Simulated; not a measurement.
# Re2F6NaMo, PBEsol: a self-consistent calculation at fixed positions

Program: an electronic-structure code (development build), plane waves with its own PAW datasets. The cell is a known structure type with other elements put in, at an estimated volume. It was generated, and needn't be a real material.

## Input

Lengths are in Å, energies in eV and positions fractional. Keys for the starting density, mixing and convergence are left out.

```yaml
crystal:
  lattice:
    - [0.0, 3.983666, 3.983666]
    - [3.983666, 0.0, 3.983666]
    - [3.983666, 3.983666, 0.0]
  atoms:
    - { symbol: Re, position: [0.25, 0.25, 0.25] }
    - { symbol: Re, position: [0.75, 0.75, 0.75] }
    - { symbol: F, position: [0.765, 0.235, 0.235] }
    - { symbol: F, position: [0.235, 0.765, 0.235] }
    - { symbol: F, position: [0.235, 0.765, 0.765] }
    - { symbol: F, position: [0.765, 0.235, 0.765] }
    - { symbol: F, position: [0.235, 0.235, 0.765] }
    - { symbol: F, position: [0.765, 0.765, 0.235] }
    - { symbol: Na, position: [0.5, 0.5, 0.5] }
    - { symbol: Mo, position: [0.0, 0.0, 0.0] }
kpoints:
  mp_grid: { grid: [4, 4, 4], shift: [0.0, 0.0, 0.0] }
magnetization:
  spin_polarized: false
scf:
  occupations: { method: methfessel_paxton, width: 0.0212 }
  lower_state_search: "off"
hamiltonian:
  pseudopotentials: { kind: paw }
  xc: pbesol
total_charge: -1
basis:
  ecutwfc: 420
```

## Result

- Free energy: -32621.5699 eV per cell, -3262.1570 eV per atom (its zero depends on the PAW datasets)
- Energy extrapolated to zero smearing: -32621.5699 eV per cell
- Valence electrons: 96
- k-points at the start of the run: 8
- Spin: not polarised

Electrons near each atom are the smooth valence density's integral over a sphere (radii in Å: Re 1.40, F 0.96, Na 1.40, Mo 1.40). The spheres may overlap, only waves up to 11 Å⁻¹ are summed, and the values aren't ionic charges.

| Atom | Electrons |
|---|---|
| Re 1 | 13.21 |
| Re 2 | 13.21 |
| F 3 | 6.77 |
| F 4 | 6.77 |
| F 5 | 6.77 |
| F 6 | 6.77 |
| F 7 | 6.77 |
| F 8 | 6.77 |
| Na 9 | 8.95 |
| Mo 10 | 14.31 |

Long-wave Fourier components of the smooth valence density, as its integral over the cell times exp(-iG·r), in electrons:

| h k l | d, Å | Re | Im |
|---|---|---|---|
| 0 1 0 | 4.600 | 6.28 | 0.00 |
| 1 0 0 | 4.600 | 6.28 | 0.00 |
| 1 1 1 | 4.600 | 6.28 | 0.00 |
| 0 0 1 | 4.600 | 6.28 | 0.00 |
| 0 1 1 | 3.984 | 8.29 | 0.00 |
| 1 0 1 | 3.984 | 8.29 | 0.00 |
| 1 1 0 | 3.984 | 8.29 | 0.00 |
| 1 2 1 | 2.817 | 18.9 | 0.00 |
| 2 1 1 | 2.817 | 18.9 | 0.00 |
| 0 1 -1 | 2.817 | 18.9 | 0.00 |
| 1 0 -1 | 2.817 | 18.9 | 0.00 |
| 1 1 2 | 2.817 | 18.9 | 0.00 |
| 1 -1 0 | 2.817 | 18.9 | 0.00 |
| 0 2 1 | 2.402 | -0.93 | 0.00 |

This state isn't known to be the ground state.
